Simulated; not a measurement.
# S2TlCo2Ir, PBE: a self-consistent calculation at fixed positions

Program: an electronic-structure code (development build), plane waves with its own PAW datasets. The cell is a crystal's, with a point defect. It was generated, and needn't be a real material.

## Input

Lengths are in Å, energies in eV and positions fractional. Keys for the starting density, mixing and convergence are left out.

```yaml
crystal:
  lattice:
    - [0.025321, 3.897494, -0.024925]
    - [3.921349, 0.025321, 0.027396]
    - [1.925896, 2.004568, -6.842877]
  atoms:
    - { symbol: S, position: [0.376069, 0.335831, 0.313634] }
    - { symbol: S, position: [0.629876, 0.64765, 0.701017] }
    - { symbol: Tl, position: [0.999451, 0.017991, 0.024878] }
    - { symbol: Co, position: [0.724554, 0.171397, 0.53632] }
    - { symbol: Co, position: [0.234242, 0.678395, 0.522384] }
    - { symbol: Ir, position: [0.499134, 0.308241, 0.985658] }
kpoints:
  mp_grid: { grid: [5, 5, 3], shift: [0.0, 0.0, 0.0] }
magnetization:
  spin_polarized: false
scf:
  occupations: { method: gaussian, width: 0.0255 }
  lower_state_search: "off"
hamiltonian:
  pseudopotentials: { kind: paw }
  xc: pbe
basis:
  ecutwfc: 420
```

## Result

- Free energy: -35431.3510 eV per cell, -5905.2252 eV per atom (its zero depends on the PAW datasets)
- Energy extrapolated to zero smearing: -35431.3494 eV per cell
- Valence electrons: 76
- k-points at the start of the run: 38
- Spin: not polarised

Electrons near each atom are the smooth valence density's integral over a sphere (radii in Å: S 1.32, Tl 1.40, Co 1.39, Ir 1.40). The spheres may overlap, only waves up to 11 Å⁻¹ are summed, and the values aren't ionic charges.

| Atom | Electrons |
|---|---|
| S 1 | 5.43 |
| S 2 | 5.95 |
| Tl 3 | 11.99 |
| Co 4 | 16.75 |
| Co 5 | 16.68 |
| Ir 6 | 16.86 |

Long-wave Fourier components of the smooth valence density, as its integral over the cell times exp(-iG·r), in electrons:

| h k l | d, Å | Re | Im |
|---|---|---|---|
| 0 0 1 | 6.843 | -8.44 | 5.60 |
| 0 1 0 | 3.783 | 0.83 | -12.2 |
| 1 0 1 | 3.761 | -6.97 | -2.20 |
| 0 1 1 | 3.755 | 1.43 | -13.6 |
| 1 0 0 | 3.735 | -9.26 | -0.08 |
| 0 0 2 | 3.422 | 38.7 | -9.55 |
| 0 1 -1 | 2.994 | 6.09 | -9.23 |
| 1 0 2 | 2.982 | 3.11 | -4.85 |
| 0 1 2 | 2.953 | 7.62 | -12.8 |
| 1 0 -1 | 2.945 | 3.15 | 2.62 |
| 1 1 1 | 2.782 | -9.26 | -2.70 |
| 1 -1 0 | 2.746 | -8.96 | 0.10 |
| 1 1 0 | 2.578 | 26.9 | 20.3 |
| 1 1 2 | 2.577 | 27.3 | 11.4 |

This state isn't known to be the ground state.
